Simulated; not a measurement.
# Mo2Li2As2, r2SCAN: a self-consistent calculation at fixed positions

Program: an electronic-structure code (development build), plane waves with its own PAW datasets. The cell is a known structure type with other elements put in, then strained and with its atoms displaced. It was generated, and needn't be a real material.

## Input

Lengths are in Å, energies in eV and positions fractional. Keys for the starting density, mixing and convergence are left out.

```yaml
crystal:
  lattice:
    - [3.882442, 0.004688, -0.002346]
    - [0.004688, 3.869117, -0.011487]
    - [-0.003945, -0.019314, 6.515968]
  atoms:
    - { symbol: Mo, position: [0.025617, 0.00036, 0.984849] }
    - { symbol: Mo, position: [0.520058, 0.525793, 0.996235] }
    - { symbol: Li, position: [0.507793, 0.032712, 0.762918] }
    - { symbol: Li, position: [0.045407, 0.489919, 0.232468] }
    - { symbol: As, position: [0.468785, 0.003397, 0.211652] }
    - { symbol: As, position: [0.00805, 0.502867, 0.772499] }
kpoints:
  mp_grid: { grid: [5, 5, 3], shift: [0.5, 0.5, 0.0] }
magnetization:
  spin_polarized: false
scf:
  occupations: { method: fermi_dirac }
  lower_state_search: "off"
hamiltonian:
  pseudopotentials: { kind: paw }
  xc: r2scan
basis:
  ecutwfc: 500
```

## Result

- Free energy: -20072.7954 eV per cell, -3345.4659 eV per atom (its zero depends on the PAW datasets)
- Energy extrapolated to zero smearing: -20072.7259 eV per cell
- Valence electrons: 64
- k-points at the start of the run: 38
- Spin: not polarised

Electrons near each atom are the smooth valence density's integral over a sphere (radii in Å: Mo 1.40, Li 1.40, As 1.40). The spheres may overlap, only waves up to 11 Å⁻¹ are summed, and the values aren't ionic charges.

| Atom | Electrons |
|---|---|
| Mo 1 | 13.44 |
| Mo 2 | 13.40 |
| Li 3 | 3.39 |
| Li 4 | 3.30 |
| As 5 | 14.81 |
| As 6 | 14.77 |

Long-wave Fourier components of the smooth valence density, as its integral over the cell times exp(-iG·r), in electrons:

| h k l | d, Å | Re | Im |
|---|---|---|---|
| 0 0 1 | 6.516 | 30.0 | 1.71 |
| 1 0 0 | 3.882 | 0.07 | -3.72 |
| 0 1 0 | 3.869 | 0.09 | 0.94 |
| 1 0 -1 | 3.337 | 1.00 | -18.7 |
| 0 1 -1 | 3.336 | 1.25 | 18.0 |
| 1 0 1 | 3.333 | -3.08 | 16.8 |
| 0 1 1 | 3.318 | 0.90 | -15.3 |
| 0 0 2 | 3.258 | -6.66 | -0.07 |
| 1 1 0 | 2.744 | -8.50 | -3.37 |
| 1 -1 0 | 2.737 | -8.11 | -2.29 |
| 1 1 -1 | 2.533 | 10.6 | -3.53 |
| 1 -1 1 | 2.527 | 7.62 | -0.87 |
| 1 1 1 | 2.524 | 6.51 | -2.58 |
| 1 -1 -1 | 2.521 | 10.0 | -1.43 |

This state isn't known to be the ground state.
